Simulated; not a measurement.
# PrO2Ca, r2SCAN with spin-orbit coupling: a self-consistent calculation at fixed positions

Program: an electronic-structure code (development build), plane waves with its own PAW datasets. The cell is a known structure type with other elements put in, at an estimated volume. It was generated, and needn't be a real material.

## Input

Lengths are in Å, energies in eV and positions fractional. Keys for the starting density, mixing and convergence are left out.

```yaml
crystal:
  lattice:
    - [3.318863, 0.0, 0.0]
    - [-1.659431, 2.874221, 0.0]
    - [-1.659431, 0.958074, 6.105164]
  atoms:
    - { symbol: Pr, position: [0.5, 0.5, 0.5], spin: 2, spin_axis: [0.81377, -0.31264, 0.48993] }
    - { symbol: O, position: [0.22, 0.78, 0.66] }
    - { symbol: O, position: [0.78, 0.22, 0.34] }
    - { symbol: Ca, position: [0.0, 0.0, 0.0] }
kpoints:
  mp_grid: { grid: [6, 6, 3], shift: [0.5, 0.5, 0.5] }
magnetization:
  noncollinear: true
  spin_orbit: true
scf:
  occupations: { method: fermi_dirac }
hamiltonian:
  pseudopotentials: { kind: paw_fr }
  xc: r2scan
basis:
  ecutwfc: 500
```

## Result

- Free energy: -9895.3339 eV per cell, -2473.8335 eV per atom (its zero depends on the PAW datasets)
- Energy extrapolated to zero smearing: -9895.2998 eV per cell
- Valence electrons: 35
- k-points at the start of the run: 54
- Spin: spinor wavefunctions
- Total spin moment of the cell: about (2.2, -0.8, 1.3) μB

Electrons near each atom are the smooth valence density's integral over a sphere (radii in Å: Pr 1.40, O 0.95, Ca 1.40). The spheres may overlap, only waves up to 11 Å⁻¹ are summed, and the values aren't ionic charges. The spin moments are the program's own, under a smooth weight round each atom that overlaps its neighbours', so an atom can show some of a neighbour's spin and they needn't add up to the total.

| Atom | Electrons | Spin moment (x, y, z), μB |
|---|---|---|
| Pr 1 | 11.19 | 1.36, -0.52, 0.82 |
| O 2 | 5.84 | 0.10, -0.04, 0.06 |
| O 3 | 5.84 | 0.10, -0.04, 0.06 |
| Ca 4 | 8.56 | 0.24, -0.09, 0.15 |

Long-wave Fourier components of the smooth valence density, as its integral over the cell times exp(-iG·r), in electrons:

| h k l | d, Å | Re | Im |
|---|---|---|---|
| 0 0 1 | 6.105 | -8.03 | 0.00 |
| 0 0 2 | 3.053 | 7.76 | 0.00 |
| 0 1 0 | 2.840 | 1.68 | 0.00 |
| 1 0 0 | 2.840 | 1.68 | 0.00 |
| 1 -1 -1 | 2.840 | 1.68 | 0.00 |
| 0 1 1 | 2.742 | 2.19 | 0.00 |
| 1 0 -1 | 2.742 | 2.19 | 0.00 |
| 1 -1 0 | 2.742 | 2.17 | 0.00 |
| 0 1 -1 | 2.434 | 14.2 | 0.00 |
| 1 0 1 | 2.434 | 14.2 | 0.00 |
| 1 -1 -2 | 2.434 | 14.2 | 0.00 |
| 0 1 2 | 2.261 | 6.67 | 0.00 |
| 1 0 -2 | 2.261 | 6.67 | 0.00 |
| 1 -1 1 | 2.261 | 6.71 | 0.00 |

This state isn't known to be the ground state. An open f shell has many self-consistent states, and a run often ends in a higher one.
